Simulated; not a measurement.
# Cu2Cs4O8, PBE: a self-consistent calculation at fixed positions

Program: an electronic-structure code (development build), plane waves with its own PAW datasets. The cell is a known structure type with other elements put in, at an estimated volume. It was generated, and needn't be a real material.

## Input

Lengths are in Å, energies in eV and positions fractional. Keys for the starting density, mixing and convergence are left out.

```yaml
crystal:
  lattice:
    - [0.0, 0.0, 6.309789]
    - [4.604528, -4.604528, 3.154894]
    - [4.604528, 4.604528, -3.154894]
  atoms:
    - { symbol: Cu, position: [0.1763, 0.0, 0.0] }
    - { symbol: Cu, position: [0.671, 0.0, 0.0] }
    - { symbol: Cs, position: [0.3316, 0.8367, 0.4999] }
    - { symbol: Cs, position: [0.1683, 0.5001, 0.8367] }
    - { symbol: Cs, position: [0.6684, 0.1633, 0.5001] }
    - { symbol: Cs, position: [0.8317, 0.4999, 0.1633] }
    - { symbol: O, position: [0.857, 0.895, 0.301] }
    - { symbol: O, position: [0.752, 0.699, 0.895] }
    - { symbol: O, position: [0.451, 0.105, 0.699] }
    - { symbol: O, position: [0.556, 0.301, 0.105] }
    - { symbol: O, position: [0.262, 0.101, 0.303] }
    - { symbol: O, position: [0.363, 0.697, 0.101] }
    - { symbol: O, position: [0.06, 0.899, 0.697] }
    - { symbol: O, position: [0.959, 0.303, 0.899] }
kpoints:
  mp_grid: { grid: [4, 3, 3], shift: [0.5, 0.5, 0.5] }
magnetization:
  spin_polarized: false
scf:
  occupations: { method: fermi_dirac, width: 0.0831 }
  lower_state_search: "off"
hamiltonian:
  pseudopotentials: { kind: paw }
  xc: pbe
basis:
  ecutwfc: 420
```

## Result

- Free energy: -40451.3798 eV per cell, -2889.3843 eV per atom (its zero depends on the PAW datasets)
- Energy extrapolated to zero smearing: -40451.1333 eV per cell
- Valence electrons: 122
- k-points at the start of the run: 18
- Spin: not polarised

Electrons near each atom are the smooth valence density's integral over a sphere (radii in Å: Cu 1.40, Cs 1.40, O 0.95). The spheres may overlap, only waves up to 11 Å⁻¹ are summed, and the values aren't ionic charges.

| Atom | Electrons |
|---|---|
| Cu 1 | 18.37 |
| Cu 2 | 18.38 |
| Cs 3 | 6.76 |
| Cs 4 | 6.76 |
| Cs 5 | 6.76 |
| Cs 6 | 6.76 |
| O 7 | 5.42 |
| O 8 | 5.42 |
| O 9 | 5.42 |
| O 10 | 5.42 |
| O 11 | 5.43 |
| O 12 | 5.43 |
| O 13 | 5.43 |
| O 14 | 5.43 |

Long-wave Fourier components of the smooth valence density, as its integral over the cell times exp(-iG·r), in electrons:

| h k l | d, Å | Re | Im |
|---|---|---|---|
| 0 0 1 | 6.512 | 39.5 | 0.00 |
| 0 1 0 | 6.512 | 39.5 | 0.00 |
| 1 0 0 | 5.205 | -0.98 | -0.51 |
| 1 0 -1 | 5.205 | -0.98 | -0.51 |
| 1 1 0 | 5.205 | -0.98 | -0.51 |
| 1 1 -1 | 5.205 | -0.98 | -0.51 |
| 0 1 -1 | 4.604 | 10.8 | 0.00 |
| 0 1 1 | 4.604 | 10.8 | 0.00 |
| 1 0 1 | 3.449 | 5.13 | 9.11 |
| 1 -1 0 | 3.449 | -5.58 | -9.42 |
| 1 1 1 | 3.449 | -5.58 | -9.42 |
| 1 -1 -1 | 3.449 | 5.13 | 9.11 |
| 1 1 -2 | 3.449 | 5.13 | 9.11 |
| 1 2 -1 | 3.449 | -5.58 | -9.42 |

This state isn't known to be the ground state.
